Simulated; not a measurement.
# I4Tl2Ag2, LDA: a self-consistent calculation at fixed positions

Program: an electronic-structure code (development build), plane waves with its own PAW datasets. The cell is a known structure type with other elements put in, at an estimated volume, with no exact symmetry. It was generated, and needn't be a real material.

## Input

Lengths are in Å, energies in eV and positions fractional. Keys for the starting density, mixing and convergence are left out.

```yaml
crystal:
  lattice:
    - [-4.23557011, 4.23803629, 3.89787186]
    - [4.25836982, -4.24272742, 3.92780396]
    - [4.25949924, 4.26665654, -3.90297867]
  atoms:
    - { symbol: I, position: [0.703236, 0.192312, 0.876432] }
    - { symbol: I, position: [0.199277, 0.316743, 0.492656] }
    - { symbol: I, position: [0.334972, 0.821551, 0.141397] }
    - { symbol: I, position: [0.840502, 0.645515, 0.503077] }
    - { symbol: Tl, position: [0.258212, 0.276502, 0.02169] }
    - { symbol: Tl, position: [0.786192, 0.760274, 0.008692] }
    - { symbol: Ag, position: [0.264955, 0.73947, 0.497587] }
    - { symbol: Ag, position: [0.743711, 0.228305, 0.505997] }
kpoints:
  mp_grid: { grid: [3, 3, 3], shift: [0.0, 0.0, 0.5] }
magnetization:
  spin_polarized: false
scf:
  occupations: { method: fermi_dirac }
  lower_state_search: "off"
hamiltonian:
  pseudopotentials: { kind: paw }
  xc: lda
basis:
  ecutwfc: 420
```

## Result

- Free energy: -66635.2037 eV per cell, -8329.4005 eV per atom (its zero depends on the PAW datasets)
- Energy extrapolated to zero smearing: -66635.2036 eV per cell
- Valence electrons: 132
- k-points at the start of the run: 14
- Spin: not polarised

Electrons near each atom are the smooth valence density's integral over a sphere (radii in Å: I 1.40, Tl 1.40, Ag 1.40). The spheres may overlap, only waves up to 11 Å⁻¹ are summed, and the values aren't ionic charges.

| Atom | Electrons |
|---|---|
| I 1 | 15.05 |
| I 2 | 15.05 |
| I 3 | 15.06 |
| I 4 | 15.07 |
| Tl 5 | 11.11 |
| Tl 6 | 11.10 |
| Ag 7 | 17.92 |
| Ag 8 | 17.96 |

Long-wave Fourier components of the smooth valence density, as its integral over the cell times exp(-iG·r), in electrons:

| h k l | d, Å | Re | Im |
|---|---|---|---|
| 0 0 1 | 6.035 | -22.2 | -3.16 |
| 1 -1 0 | 6.001 | -25.8 | 2.14 |
| 0 1 0 | 5.779 | -3.23 | -2.05 |
| 0 1 -1 | 5.762 | 1.34 | 1.26 |
| 1 0 0 | 5.755 | 0.38 | -0.35 |
| 1 0 -1 | 5.746 | 6.12 | 0.69 |
| 1 -1 -1 | 4.259 | 16.3 | 1.88 |
| 1 -1 1 | 4.252 | 18.1 | -1.06 |
| 1 1 -1 | 3.913 | 2.58 | -2.87 |
| 0 1 1 | 3.437 | 30.3 | -0.40 |
| 1 0 1 | 3.430 | -29.4 | 4.65 |
| 0 1 -2 | 3.426 | -31.1 | -2.30 |
| 1 -2 0 | 3.426 | -32.6 | 7.99 |
| 1 0 -2 | 3.424 | 28.8 | -1.28 |

This state isn't known to be the ground state.
